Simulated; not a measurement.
# Al2O4H4Ge4Zr2, r2SCAN: a self-consistent calculation at fixed positions

Program: an electronic-structure code (development build), plane waves with its own PAW datasets. The cell is a stack of two films. It was generated, and needn't be a real material.

## Input

Lengths are in Å, energies in eV and positions fractional. Keys for the starting density, mixing and convergence are left out.

```yaml
crystal:
  lattice:
    - [4.941367, 0.00884, 0.000171]
    - [0.316861, -3.245706, 0.00364]
    - [0.000362, -0.011778, 10.433164]
  atoms:
    - { symbol: Al, position: [0.823649, 0.973972, 0.211836] }
    - { symbol: Al, position: [0.553016, 0.615624, 0.025753] }
    - { symbol: O, position: [0.605732, 0.579032, 0.211544] }
    - { symbol: O, position: [0.768465, 0.003877, 0.025686] }
    - { symbol: O, position: [0.025774, 0.37674, 0.211919] }
    - { symbol: O, position: [0.350912, 0.208068, 0.025678] }
    - { symbol: H, position: [0.151839, 0.313634, 0.158435] }
    - { symbol: H, position: [0.227454, 0.272225, 0.344045] }
    - { symbol: H, position: [0.225536, 0.273253, 0.079563] }
    - { symbol: H, position: [0.154932, 0.313461, 0.265128] }
    - { symbol: Ge, position: [0.16223, 0.67599, 0.899563] }
    - { symbol: Ge, position: [0.659208, 0.178376, 0.898262] }
    - { symbol: Zr, position: [0.160634, 0.672534, 0.468177] }
    - { symbol: Zr, position: [0.158773, 0.177853, 0.725388] }
    - { symbol: Ge, position: [0.661695, 0.679896, 0.668242] }
    - { symbol: Ge, position: [0.657527, 0.176243, 0.52455] }
kpoints:
  mp_grid: { grid: [4, 6, 2], shift: [0.5, 0.0, 0.5] }
magnetization:
  spin_polarized: false
scf:
  occupations: { method: fermi_dirac }
  lower_state_search: "off"
hamiltonian:
  pseudopotentials: { kind: paw }
  xc: r2scan
basis:
  ecutwfc: 500
```

## Result

- Free energy: -29003.8620 eV per cell, -1812.7414 eV per atom (its zero depends on the PAW datasets)
- Energy extrapolated to zero smearing: -29003.7924 eV per cell
- Valence electrons: 114
- k-points at the start of the run: 24
- Spin: not polarised

Electrons near each atom are the smooth valence density's integral over a sphere (radii in Å: Al 1.40, O 0.95, H 0.66, Ge 1.40, Zr 1.40). The spheres may overlap, only waves up to 11 Å⁻¹ are summed, and the values aren't ionic charges.

| Atom | Electrons |
|---|---|
| Al 1 | 3.68 |
| Al 2 | 4.79 |
| O 3 | 5.84 |
| O 4 | 6.26 |
| O 5 | 6.45 |
| O 6 | 6.28 |
| H 7 | 1.57 |
| H 8 | 0.85 |
| H 9 | 1.55 |
| H 10 | 1.58 |
| Ge 11 | 13.52 |
| Ge 12 | 15.13 |
| Zr 13 | 10.06 |
| Zr 14 | 10.37 |
| Ge 15 | 13.45 |
| Ge 16 | 13.44 |

Long-wave Fourier components of the smooth valence density, as its integral over the cell times exp(-iG·r), in electrons:

| h k l | d, Å | Re | Im |
|---|---|---|---|
| 0 0 1 | 10.433 | 7.24 | 19.6 |
| 0 0 2 | 5.217 | 11.9 | -0.08 |
| 1 0 0 | 4.919 | -4.81 | 7.44 |
| 1 0 -1 | 4.449 | 3.58 | -0.16 |
| 1 0 1 | 4.449 | -1.94 | -9.14 |
| 1 0 -2 | 3.579 | -20.0 | -3.97 |
| 1 0 2 | 3.579 | 5.21 | 9.84 |
| 0 0 3 | 3.478 | -5.63 | 16.9 |
| 0 1 0 | 3.246 | -2.41 | -7.56 |
| 0 1 1 | 3.102 | 0.04 | 1.83 |
| 0 1 -1 | 3.098 | 6.51 | -10.8 |
| 1 0 -3 | 2.840 | 7.45 | 6.09 |
| 1 0 3 | 2.840 | -15.5 | -3.35 |
| 1 1 0 | 2.837 | 2.27 | 15.3 |

This state isn't known to be the ground state.
